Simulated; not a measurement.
# Au2LaSn2, a composed functional: a self-consistent calculation at fixed positions

Program: an electronic-structure code (development build), plane waves with its own PAW datasets. The cell is a known structure type with other elements put in, then strained and with its atoms displaced. It was generated, and needn't be a real material.

## Input

Lengths are in Å, energies in eV and positions fractional. Keys for the starting density, mixing and convergence are left out.

```yaml
crystal:
  lattice:
    - [-0.090575, 4.625651, 0.102942]
    - [4.491107, -0.090575, 0.023751]
    - [2.171808, 2.144197, -5.720428]
  atoms:
    - { symbol: Au, position: [0.791589, 0.260523, 0.501849] }
    - { symbol: Au, position: [0.25051, 0.729751, 0.483075] }
    - { symbol: La, position: [0.961514, 0.023643, 0.023245] }
    - { symbol: Sn, position: [0.395612, 0.386418, 0.204124] }
    - { symbol: Sn, position: [0.598882, 0.655529, 0.773025] }
kpoints:
  mp_grid: { grid: [3, 3, 2], shift: [0, 0, 0] }
magnetization:
  spin_polarized: false
scf:
  occupations: { method: fermi_dirac, width: 0.0182 }
hamiltonian:
  pseudopotentials: { kind: paw }
  xc:
    exchange: pbe
    correlation: pbe
    exx: { coeff: 0.272, omega: 0.115 }
basis:
  ecutwfc: 420
```

## Result

The hybrid ran on the mesh above. Its free energy and density were then corrected to a 4×4×3 mesh, by adding the change that a PBE run showed between the two meshes.

- Free energy: -44619.9882 eV per cell, -8923.9976 eV per atom (its zero depends on the PAW datasets)
- Valence electrons: 77
- k-points at the start of the run: 10
- Spin: not polarised

Electrons near each atom are the smooth valence density's integral over a sphere (radii in Å: Au 1.40, La 1.40, Sn 1.40). The spheres may overlap, only waves up to 11 Å⁻¹ are summed, and the values aren't ionic charges.

| Atom | Electrons |
|---|---|
| Au 1 | 17.90 |
| Au 2 | 17.89 |
| La 3 | 8.10 |
| Sn 4 | 12.49 |
| Sn 5 | 12.46 |

Long-wave Fourier components of the smooth valence density, as its integral over the cell times exp(-iG·r), in electrons:

| h k l | d, Å | Re | Im |
|---|---|---|---|
| 0 0 1 | 5.779 | -20.1 | -2.37 |
| 1 0 0 | 4.356 | -6.88 | 0.76 |
| 1 0 1 | 4.226 | -14.9 | -0.31 |
| 0 1 0 | 4.200 | -10.3 | 0.77 |
| 0 1 1 | 4.168 | -7.54 | -0.37 |
| 1 -1 0 | 3.286 | -3.84 | 8.41 |
| 1 1 1 | 3.156 | -2.55 | 0.34 |
| 1 0 -1 | 3.025 | 8.75 | 1.45 |
| 0 1 -1 | 2.940 | 13.8 | -1.91 |
| 0 1 2 | 2.907 | 2.99 | -2.13 |
| 1 0 2 | 2.897 | 16.6 | 0.80 |
| 0 0 2 | 2.890 | 11.7 | -1.02 |
| 1 -1 -1 | 2.885 | 31.8 | -2.40 |
| 1 -1 1 | 2.829 | 25.5 | -1.69 |

This state isn't known to be the ground state.
